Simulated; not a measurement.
# K2C2Si2O8, a composed functional: a self-consistent calculation at fixed positions

Program: an electronic-structure code (development build), plane waves with its own PAW datasets. The cell is a known structure type with other elements put in, then strained and with its atoms displaced. It was generated, and needn't be a real material.

## Input

Lengths are in Å, energies in eV and positions fractional. Keys for the starting density, mixing and convergence are left out.

```yaml
crystal:
  lattice:
    - [2.635121, 4.410014, -0.014174]
    - [-2.460534, 4.309217, -0.007826]
    - [-0.010717, -0.021443, 8.805465]
  atoms:
    - { symbol: K, position: [0.02513, 0.977986, 0.252943] }
    - { symbol: K, position: [0.007935, 0.990585, 0.742147] }
    - { symbol: C, position: [0.336567, 0.31072, 0.050354] }
    - { symbol: C, position: [0.661166, 0.676156, 0.556371] }
    - { symbol: Si, position: [0.349273, 0.312598, 0.457708] }
    - { symbol: Si, position: [0.688531, 0.666202, 0.935502] }
    - { symbol: O, position: [0.608101, 0.412747, 0.997428] }
    - { symbol: O, position: [0.971919, 0.626239, 0.984504] }
    - { symbol: O, position: [0.344938, 0.019554, 0.00309] }
    - { symbol: O, position: [0.014959, 0.583134, 0.504289] }
    - { symbol: O, position: [0.576665, 0.3806, 0.498424] }
    - { symbol: O, position: [0.388267, 0.007092, 0.494084] }
    - { symbol: O, position: [0.322773, 0.335154, 0.261996] }
    - { symbol: O, position: [0.652847, 0.674567, 0.756414] }
kpoints:
  mp_grid: { grid: [4, 4, 2], shift: [0.0, 0.5, 0.5] }
magnetization:
  spin_polarized: false
scf:
  occupations: { method: fermi_dirac }
  lower_state_search: "off"
hamiltonian:
  pseudopotentials: { kind: paw }
  xc: { exchange: b88, correlation: lda }
basis:
  ecutwfc: 420
```

## Result

- Free energy: -9549.8354 eV per cell, -682.1311 eV per atom (its zero depends on the PAW datasets)
- Energy extrapolated to zero smearing: -9549.7620 eV per cell
- Valence electrons: 82
- k-points at the start of the run: 16
- Spin: not polarised

Electrons near each atom are the smooth valence density's integral over a sphere (radii in Å: K 1.40, C 1.06, Si 1.40, O 0.95). The spheres may overlap, only waves up to 11 Å⁻¹ are summed, and the values aren't ionic charges.

| Atom | Electrons |
|---|---|
| K 1 | 7.84 |
| K 2 | 7.84 |
| C 3 | 3.49 |
| C 4 | 3.37 |
| Si 5 | 8.85 |
| Si 6 | 7.79 |
| O 7 | 5.79 |
| O 8 | 5.95 |
| O 9 | 5.77 |
| O 10 | 5.80 |
| O 11 | 5.98 |
| O 12 | 5.96 |
| O 13 | 5.71 |
| O 14 | 5.84 |

Long-wave Fourier components of the smooth valence density, as its integral over the cell times exp(-iG·r), in electrons:

| h k l | d, Å | Re | Im |
|---|---|---|---|
| 0 0 1 | 8.805 | -0.90 | 0.91 |
| 1 0 0 | 4.475 | -2.42 | -3.15 |
| 0 0 2 | 4.403 | 15.4 | 1.03 |
| 1 1 0 | 4.357 | -3.43 | -0.59 |
| 0 1 0 | 4.322 | -2.51 | 0.36 |
| 1 0 -1 | 3.997 | 14.1 | 0.39 |
| 1 0 1 | 3.982 | -10.8 | 0.70 |
| 1 1 -1 | 3.913 | -10.3 | -1.81 |
| 1 1 1 | 3.897 | 10.8 | -1.85 |
| 0 1 -1 | 3.881 | 11.3 | 1.19 |
| 0 1 1 | 3.880 | -11.7 | -0.26 |
| 1 0 -2 | 3.146 | -12.8 | -0.21 |
| 1 0 2 | 3.131 | -13.0 | 0.12 |
| 1 1 -2 | 3.104 | -12.8 | 0.91 |

This state isn't known to be the ground state.
